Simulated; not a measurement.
# N4H8MnBe2, r2SCAN: a self-consistent calculation at fixed positions

Program: an electronic-structure code (development build), plane waves with its own PAW datasets. The cell is a known structure type with other elements put in, then strained and with its atoms displaced. It was generated, and needn't be a real material.

## Input

Lengths are in Å, energies in eV and positions fractional. Keys for the starting density, mixing and convergence are left out.

```yaml
crystal:
  lattice:
    - [4.211451, 3.678561, -0.084277]
    - [4.153637, -3.613024, -0.05681]
    - [1.120419, 0.022451, -3.843232]
  atoms:
    - { symbol: "N", position: [0.252569, 0.867366, 0.578059] }
    - { symbol: "N", position: [0.159163, 0.768591, 0.389049] }
    - { symbol: "N", position: [0.751367, 0.14884, 0.395567] }
    - { symbol: "N", position: [0.850061, 0.233981, 0.612534] }
    - { symbol: H, position: [0.321681, 0.975293, 0.501412] }
    - { symbol: H, position: [0.992448, 0.680577, 0.484309] }
    - { symbol: H, position: [0.660698, 0.019406, 0.539845] }
    - { symbol: H, position: [0.011713, 0.346331, 0.454752] }
    - { symbol: Mn, position: [0.03113, 0.985179, 0.975827] }
    - { symbol: Be, position: [0.276265, 0.297101, 0.984999] }
    - { symbol: Be, position: [0.725768, 0.728022, 0.983927] }
    - { symbol: H, position: [0.369645, 0.744802, 0.695773] }
    - { symbol: H, position: [0.261374, 0.645335, 0.300806] }
    - { symbol: H, position: [0.636646, 0.289531, 0.281541] }
    - { symbol: H, position: [0.731506, 0.36815, 0.687074] }
kpoints:
  mp_grid: { grid: [4, 4, 5], shift: [0.5, 0.0, 0.5] }
magnetization:
  spin_polarized: false
scf:
  occupations: { method: gaussian, width: 0.0311 }
  lower_state_search: "off"
hamiltonian:
  pseudopotentials: { kind: paw }
  xc: r2scan
basis:
  ecutwfc: 500
```

## Result

- Free energy: -5744.0638 eV per cell, -382.9376 eV per atom (its zero depends on the PAW datasets)
- Energy extrapolated to zero smearing: -5744.0625 eV per cell
- Valence electrons: 47
- k-points at the start of the run: 40
- Spin: not polarised

Electrons near each atom are the smooth valence density's integral over a sphere (radii in Å: N 1.02, H 0.66, Mn 1.40, Be 1.31). The spheres may overlap, only waves up to 11 Å⁻¹ are summed, and the values aren't ionic charges.

| Atom | Electrons |
|---|---|
| N 1 | 6.32 |
| N 2 | 6.05 |
| N 3 | 5.83 |
| N 4 | 5.72 |
| H 5 | 1.75 |
| H 6 | 0.89 |
| H 7 | 1.14 |
| H 8 | 0.78 |
| Mn 9 | 14.98 |
| Be 10 | 1.40 |
| Be 11 | 1.40 |
| H 12 | 1.03 |
| H 13 | 1.23 |
| H 14 | 0.95 |
| H 15 | 1.08 |

Long-wave Fourier components of the smooth valence density, as its integral over the cell times exp(-iG·r), in electrons:

| h k l | d, Å | Re | Im |
|---|---|---|---|
| 1 0 0 | 5.421 | 17.2 | -2.78 |
| 0 1 0 | 5.351 | 18.7 | 1.14 |
| 1 1 0 | 3.995 | 24.5 | -1.90 |
| 0 0 1 | 3.824 | -2.32 | 1.35 |
| 1 -1 0 | 3.645 | -2.09 | -3.53 |
| 1 0 1 | 3.481 | 7.38 | -0.25 |
| 0 1 1 | 3.441 | 7.15 | 2.70 |
| 1 1 1 | 3.292 | 6.88 | 0.64 |
| 0 1 -1 | 2.861 | 4.64 | -1.01 |
| 1 0 -1 | 2.860 | 6.77 | -2.67 |
| 2 0 0 | 2.711 | -0.75 | -3.55 |
| 0 2 0 | 2.676 | 1.11 | 2.46 |
| 1 -1 1 | 2.648 | 18.6 | -0.37 |
| 1 -1 -1 | 2.629 | 18.7 | -4.22 |

This state isn't known to be the ground state.
